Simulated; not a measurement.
# Au3Cd3C3, r2SCAN: a self-consistent calculation at fixed positions

Program: an electronic-structure code (development build), plane waves with its own PAW datasets. The cell is a known structure type with other elements put in, then strained and with its atoms displaced. It was generated, and needn't be a real material.

## Input

Lengths are in Å, energies in eV and positions fractional. Keys for the starting density, mixing and convergence are left out.

```yaml
crystal:
  lattice:
    - [6.937071, 0.083051, -0.124042]
    - [-3.396612, 5.910395, 0.058818]
    - [-0.064961, -0.001937, 3.640386]
  atoms:
    - { symbol: Au, position: [0.000161, 0.027767, 0.960222] }
    - { symbol: Cd, position: [0.750066, 0.001987, 0.50813] }
    - { symbol: Cd, position: [0.237399, 0.283474, 0.490689] }
    - { symbol: Cd, position: [0.986082, 0.744916, 0.476175] }
    - { symbol: Au, position: [0.33012, 0.654316, 0.509735] }
    - { symbol: Au, position: [0.689718, 0.348579, 0.466775] }
    - { symbol: C, position: [0.429122, 0.013284, 0.998117] }
    - { symbol: C, position: [0.580047, 0.582805, 0.040129] }
    - { symbol: C, position: [0.965284, 0.377464, 0.02317] }
kpoints:
  mp_grid: { grid: [3, 3, 5], shift: [0.0, 0.0, 0.5] }
magnetization:
  spin_polarized: false
scf:
  occupations: { method: fermi_dirac, width: 0.0951 }
  lower_state_search: "off"
hamiltonian:
  pseudopotentials: { kind: paw }
  xc: r2scan
basis:
  ecutwfc: 500
```

## Result

- Free energy: -65031.3013 eV per cell, -7225.7001 eV per atom (its zero depends on the PAW datasets)
- Energy extrapolated to zero smearing: -65031.2531 eV per cell
- Valence electrons: 129
- k-points at the start of the run: 23
- Spin: not polarised

Electrons near each atom are the smooth valence density's integral over a sphere (radii in Å: Au 1.40, Cd 1.40, C 1.06). The spheres may overlap, only waves up to 11 Å⁻¹ are summed, and the values aren't ionic charges.

| Atom | Electrons |
|---|---|
| Au 1 | 18.36 |
| Cd 2 | 19.11 |
| Cd 3 | 19.17 |
| Cd 4 | 18.93 |
| Au 5 | 17.93 |
| Au 6 | 17.84 |
| C 7 | 3.04 |
| C 8 | 3.09 |
| C 9 | 3.16 |

Long-wave Fourier components of the smooth valence density, as its integral over the cell times exp(-iG·r), in electrons:

| h k l | d, Å | Re | Im |
|---|---|---|---|
| 1 0 0 | 6.054 | 18.9 | 3.40 |
| 0 1 0 | 5.951 | 8.73 | -3.50 |
| 1 -1 0 | 5.928 | 15.2 | 8.97 |
| 0 0 1 | 3.639 | -50.4 | -1.95 |
| 1 1 0 | 3.479 | 20.2 | 21.7 |
| 2 -1 0 | 3.466 | 28.3 | -24.9 |
| 1 -2 0 | 3.408 | 12.6 | 24.9 |
| 1 0 -1 | 3.163 | 3.50 | -2.75 |
| 1 -1 -1 | 3.144 | 13.6 | -5.69 |
| 0 1 -1 | 3.105 | 14.2 | -8.71 |
| 0 1 1 | 3.104 | 12.7 | 2.69 |
| 1 0 1 | 3.076 | 7.30 | 0.53 |
| 1 -1 1 | 3.060 | 2.21 | -0.06 |
| 2 0 0 | 3.027 | -12.0 | 2.92 |

This state isn't known to be the ground state.
